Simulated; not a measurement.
# Ga8N7, PBE: a self-consistent calculation at fixed positions

Program: an electronic-structure code (development build), plane waves with its own PAW datasets. The cell is a crystal's, with a point defect. It was generated, and needn't be a real material.

## Input

Lengths are in Å, energies in eV and positions fractional. Keys for the starting density, mixing and convergence are left out.

```yaml
crystal:
  lattice:
    - [4.822155, 2.768143, 0.008436]
    - [-3.217537, 5.54108, 0.000726]
    - [1.61325, 2.773808, 5.210621]
  atoms:
    - { symbol: Ga, position: [0.18316, 0.229387, 0.040737] }
    - { symbol: Ga, position: [0.186237, 0.745724, 0.029799] }
    - { symbol: Ga, position: [0.63911, 0.007091, 0.012916] }
    - { symbol: Ga, position: [0.704122, 0.526856, 0.990292] }
    - { symbol: Ga, position: [0.093041, 0.383571, 0.469352] }
    - { symbol: Ga, position: [0.078742, 0.883852, 0.544182] }
    - { symbol: Ga, position: [0.559082, 0.626676, 0.521213] }
    - { symbol: Ga, position: [0.58593, 0.126367, 0.500662] }
    - { symbol: "N", position: [0.475047, 0.922072, 0.370864] }
    - { symbol: "N", position: [0.499202, 0.422155, 0.384246] }
    - { symbol: "N", position: [0.977869, 0.146527, 0.386542] }
    - { symbol: "N", position: [0.989469, 0.659953, 0.373686] }
    - { symbol: "N", position: [0.408291, 0.010645, 0.869472] }
    - { symbol: "N", position: [0.887045, 0.271682, 0.870307] }
    - { symbol: "N", position: [0.891643, 0.740912, 0.913275] }
kpoints:
  mp_grid: { grid: [4, 3, 4], shift: [0.0, 0.0, 0.5] }
magnetization:
  spin_polarized: false
scf:
  occupations: { method: fermi_dirac }
  lower_state_search: "off"
hamiltonian:
  pseudopotentials: { kind: paw }
  xc: pbe
basis:
  ecutwfc: 420
```

## Result

- Free energy: -32951.8837 eV per cell, -2196.7922 eV per atom (its zero depends on the PAW datasets)
- Energy extrapolated to zero smearing: -32951.8366 eV per cell
- Valence electrons: 139
- k-points at the start of the run: 24
- Spin: not polarised

Electrons near each atom are the smooth valence density's integral over a sphere (radii in Å: Ga 1.40, N 1.02). The spheres may overlap, only waves up to 11 Å⁻¹ are summed, and the values aren't ionic charges.

| Atom | Electrons |
|---|---|
| Ga 1 | 12.50 |
| Ga 2 | 12.97 |
| Ga 3 | 13.02 |
| Ga 4 | 13.40 |
| Ga 5 | 12.80 |
| Ga 6 | 12.77 |
| Ga 7 | 12.54 |
| Ga 8 | 12.94 |
| N 9 | 5.04 |
| N 10 | 4.97 |
| N 11 | 5.11 |
| N 12 | 5.00 |
| N 13 | 5.09 |
| N 14 | 4.83 |
| N 15 | 5.25 |

Long-wave Fourier components of the smooth valence density, as its integral over the cell times exp(-iG·r), in electrons:

| h k l | d, Å | Re | Im |
|---|---|---|---|
| 0 1 0 | 6.124 | 5.27 | 1.47 |
| 0 0 1 | 5.206 | -2.81 | -6.08 |
| 1 0 1 | 4.911 | -4.06 | 2.65 |
| 1 0 0 | 4.899 | 0.75 | 0.58 |
| 0 1 1 | 4.709 | -0.19 | 5.70 |
| 1 -1 0 | 4.125 | -6.00 | -4.16 |
| 1 1 1 | 4.109 | -6.36 | -1.82 |
| 1 -1 1 | 3.603 | 1.26 | -6.63 |
| 1 1 0 | 3.583 | -5.97 | -3.95 |
| 0 1 -1 | 3.492 | 6.32 | -0.63 |
| 0 2 1 | 3.062 | -6.06 | -4.46 |
| 0 2 0 | 3.062 | -0.54 | -7.43 |
| 1 -1 -1 | 2.958 | -9.46 | -5.98 |
| 1 1 2 | 2.957 | 0.11 | -9.23 |

This state isn't known to be the ground state.
